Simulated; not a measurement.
# NiGaFe2Sr2ZnN2, a composed functional: a self-consistent calculation at fixed positions

Program: an electronic-structure code (development build), plane waves with its own PAW datasets. The cell is a stack of two films. It was generated, and needn't be a real material.

## Input

Lengths are in Å, energies in eV and positions fractional. Keys for the starting density, mixing and convergence are left out.

```yaml
crystal:
  lattice:
    - [4.219384, -0.064749, -0.009047]
    - [0.064749, -3.992435, 0.192238]
    - [-0.022258, -0.47298, 9.713575]
  atoms:
    - { symbol: Ni, position: [0.037404, 0.641557, 0.243951], spin: 2.0 }
    - { symbol: Ga, position: [0.518671, 0.196051, 0.236295], spin: 0.0 }
    - { symbol: Fe, position: [0.516276, 0.716848, 0.088865], spin: 4.0 }
    - { symbol: Fe, position: [0.995105, 0.155336, 0.062216], spin: 4.0 }
    - { symbol: Sr, position: [0.243995, 0.124346, 0.629461], spin: 0.0 }
    - { symbol: Sr, position: [0.714729, 0.613486, 0.836193], spin: 0.0 }
    - { symbol: Zn, position: [0.728334, 0.590614, 0.431609], spin: 0.0 }
    - { symbol: "N", position: [0.184563, 0.118693, 0.88931], spin: 0.0 }
    - { symbol: "N", position: [0.712785, 0.623178, 0.630158], spin: 0.0 }
kpoints:
  mp_grid: { grid: [4, 5, 2], shift: [0.0, 0.0, 0.5] }
magnetization:
  spin_polarized: true
scf:
  occupations: { method: fermi_dirac, width: 0.0334 }
hamiltonian:
  pseudopotentials: { kind: paw }
  xc: { exchange: r2scan, correlation: pbe }
basis:
  ecutwfc: 500
```

## Result

- Free energy: -29808.1285 eV per cell, -3312.0143 eV per atom (its zero depends on the PAW datasets)
- Energy extrapolated to zero smearing: -29808.1207 eV per cell
- Valence electrons: 105
- k-points at the start of the run: 20
- Spin: collinear
- Total spin moment of the cell: about 7.2 μB

Electrons near each atom are the smooth valence density's integral over a sphere (radii in Å: Ni 1.38, Ga 1.40, Fe 1.40, Sr 1.40, Zn 1.40, N 1.02). The spheres may overlap, only waves up to 11 Å⁻¹ are summed, and the values aren't ionic charges. The spin moments are the program's own, from other spheres that don't overlap.

| Atom | Electrons | Spin moment, μB |
|---|---|---|
| Ni 1 | 17.53 | 0.62 |
| Ga 2 | 12.07 | -0.03 |
| Fe 3 | 15.37 | 3.12 |
| Fe 4 | 15.61 | 2.88 |
| Sr 5 | 8.04 | 0.01 |
| Sr 6 | 8.47 | 0.01 |
| Zn 7 | 11.44 | 0.01 |
| N 8 | 4.72 | 0.17 |
| N 9 | 4.88 | 0.05 |

Long-wave Fourier components of the smooth valence density, as its integral over the cell times exp(-iG·r), in electrons:

| h k l | d, Å | Re | Im |
|---|---|---|---|
| 0 0 1 | 9.679 | 17.4 | -27.6 |
| 0 0 2 | 4.840 | -7.65 | -18.4 |
| 1 0 0 | 4.218 | 2.85 | 9.43 |
| 0 1 0 | 3.977 | -9.98 | 9.02 |
| 1 0 -1 | 3.876 | 1.75 | -2.90 |
| 1 0 1 | 3.857 | 4.21 | -8.35 |
| 0 1 1 | 3.810 | 16.8 | 3.59 |
| 0 1 -1 | 3.559 | 4.44 | -10.3 |
| 0 1 2 | 3.230 | 4.78 | -12.4 |
| 0 0 3 | 3.227 | -3.21 | 1.22 |
| 1 0 -2 | 3.190 | 6.35 | 2.65 |
| 1 0 2 | 3.169 | -8.61 | 8.92 |
| 1 1 0 | 2.941 | -11.7 | -20.5 |
| 0 1 -2 | 2.936 | 8.23 | 6.07 |

This state isn't known to be the ground state.
